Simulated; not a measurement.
# Tb2H6Ge3, RPBE +U: a self-consistent calculation at fixed positions

Program: an electronic-structure code (development build), plane waves with its own PAW datasets. The cell is a known structure type with other elements put in, at an estimated volume. It was generated, and needn't be a real material.

## Input

Lengths are in Å, energies in eV and positions fractional. Keys for the starting density, mixing and convergence are left out.

```yaml
crystal:
  lattice:
    - [3.439144, 5.956771, 0.0]
    - [-3.439144, 5.956771, 0.0]
    - [0.0, 0.0, 3.649779]
  atoms:
    - { symbol: Tb, position: [0.3333, 0.3334, 0.0] }
    - { symbol: Tb, position: [0.6667, 0.6666, 0.0] }
    - { symbol: H, position: [0.7128, 0.2872, 0.5] }
    - { symbol: H, position: [0.2872, 0.0, 0.5] }
    - { symbol: H, position: [0.0, 0.7128, 0.5] }
    - { symbol: Ge, position: [0.3871, 0.6129, 0.5] }
    - { symbol: Ge, position: [0.6129, 0.0, 0.5] }
    - { symbol: Ge, position: [0.0, 0.3871, 0.5] }
    - { symbol: H, position: [0.1916, 0.8084, 0.0] }
    - { symbol: H, position: [0.8084, 0.0, 0.0] }
    - { symbol: H, position: [0.0, 0.1916, 0.0] }
kpoints:
  mp_grid: { grid: [3, 3, 5], shift: [0.0, 0.0, 0.0] }
magnetization:
  spin_polarized: false
scf:
  occupations: { method: fermi_dirac }
hamiltonian:
  pseudopotentials: { kind: paw }
  xc: rpbe
  hubbard:
    projectors: all-electron-ortho-atomic
    sites: [{ species: Tb, l: f, u_eff: 5.02 }]
basis:
  ecutwfc: 420
```

## Result

- Free energy: -32887.6032 eV per cell, -2989.7821 eV per atom (its zero depends on the PAW datasets)
- Energy extrapolated to zero smearing: -32887.4983 eV per cell
- Valence electrons: 86
- k-points at the start of the run: 23 (the crystal's symmetry wasn't imposed)
- Spin: not polarised

Electrons near each atom are the smooth valence density's integral over a sphere (radii in Å: Tb 1.40, H 0.66, Ge 1.40). The spheres may overlap, only waves up to 11 Å⁻¹ are summed, and the values aren't ionic charges.

| Atom | Electrons |
|---|---|
| Tb 1 | 16.88 |
| Tb 2 | 16.88 |
| H 3 | 0.51 |
| H 4 | 0.51 |
| H 5 | 0.51 |
| Ge 6 | 12.91 |
| Ge 7 | 12.91 |
| Ge 8 | 12.91 |
| H 9 | 0.51 |
| H 10 | 0.51 |
| H 11 | 0.51 |

Eigenvalues of the Hubbard occupation matrices (for one spin):

- Tb 1 4f: 0.05 0.05 0.05 1.00 1.00 1.00 1.00
- Tb 2 4f: 0.05 0.05 0.05 1.00 1.00 1.00 1.00

Long-wave Fourier components of the smooth valence density, as its integral over the cell times exp(-iG·r), in electrons:

| h k l | d, Å | Re | Im |
|---|---|---|---|
| 0 1 0 | 5.957 | -20.7 | 0.00 |
| 1 0 0 | 5.957 | -20.7 | 0.00 |
| 1 1 0 | 5.957 | -20.7 | 0.00 |
| 0 0 1 | 3.650 | -5.82 | 0.00 |
| 1 -1 0 | 3.439 | 10.4 | 23.0 |
| 2 1 0 | 3.439 | 10.4 | -23.0 |
| 1 2 0 | 3.439 | 10.4 | 23.0 |
| 0 1 1 | 3.112 | -5.84 | 0.00 |
| 0 1 -1 | 3.112 | -5.89 | 0.00 |
| 1 0 1 | 3.112 | -5.83 | 0.00 |
| 1 0 -1 | 3.112 | -5.88 | 0.00 |
| 1 1 1 | 3.112 | -5.88 | 0.00 |
| 1 1 -1 | 3.112 | -5.83 | 0.00 |
| 0 2 0 | 2.978 | 0.29 | 0.00 |

This state isn't known to be the ground state.
